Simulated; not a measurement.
# Ru2Si2Nd, PBE: a self-consistent calculation at fixed positions

Program: an electronic-structure code (development build), plane waves with its own PAW datasets. The cell is disordered. It was generated, and needn't be a real material.

## Input

Lengths are in Å, energies in eV and positions fractional. Keys for the starting density, mixing and convergence are left out.

```yaml
crystal:
  lattice:
    - [5.392871, -2.393314, -0.420845]
    - [0.606454, 3.43948, 0.116063]
    - [0.403117, -0.617836, 4.738936]
  atoms:
    - { symbol: Ru, position: [0.881932, 0.794855, 0.654826] }
    - { symbol: Ru, position: [0.629746, 0.211435, 0.979668] }
    - { symbol: Si, position: [0.319645, 0.960597, 0.637427] }
    - { symbol: Si, position: [0.508699, 0.514359, 0.429664] }
    - { symbol: Nd, position: [0.133964, 0.581031, 0.123528] }
kpoints:
  mp_grid: { grid: [3, 5, 4], shift: [0.0, 0.0, 0.0] }
magnetization:
  spin_polarized: false
scf:
  occupations: { method: tetrahedron }
  lower_state_search: "off"
hamiltonian:
  pseudopotentials: { kind: paw }
  xc: pbe
basis:
  ecutwfc: 420
```

## Result

- Free energy: -20357.3317 eV per cell, -4071.4663 eV per atom (its zero depends on the PAW datasets)
- Valence electrons: 54
- k-points at the start of the run: 31
- Spin: not polarised

Electrons near each atom are the smooth valence density's integral over a sphere (radii in Å: Ru 1.40, Si 1.40, Nd 1.40). The spheres may overlap, only waves up to 11 Å⁻¹ are summed, and the values aren't ionic charges.

| Atom | Electrons |
|---|---|
| Ru 1 | 15.04 |
| Ru 2 | 15.00 |
| Si 3 | 3.80 |
| Si 4 | 3.72 |
| Nd 5 | 11.65 |

Long-wave Fourier components of the smooth valence density, as its integral over the cell times exp(-iG·r), in electrons:

| h k l | d, Å | Re | Im |
|---|---|---|---|
| 1 0 0 | 5.734 | 4.00 | 8.72 |
| 0 0 1 | 4.777 | 8.87 | 6.21 |
| 1 0 1 | 3.746 | -17.0 | 2.79 |
| 1 0 -1 | 3.599 | 3.75 | -1.87 |
| 0 1 0 | 3.383 | -1.10 | 4.13 |
| 1 -1 0 | 3.276 | -6.57 | -9.25 |
| 2 0 0 | 2.867 | -0.10 | -5.40 |
| 0 1 -1 | 2.853 | 1.39 | -19.2 |
| 1 -1 1 | 2.821 | -10.2 | 8.55 |
| 0 1 1 | 2.677 | -6.52 | -4.63 |
| 1 1 0 | 2.650 | 0.24 | 19.4 |
| 1 -1 -1 | 2.597 | -20.7 | -7.95 |
| 2 0 1 | 2.503 | -10.7 | -15.5 |
| 2 -1 0 | 2.502 | 12.7 | 4.33 |

This state isn't known to be the ground state.
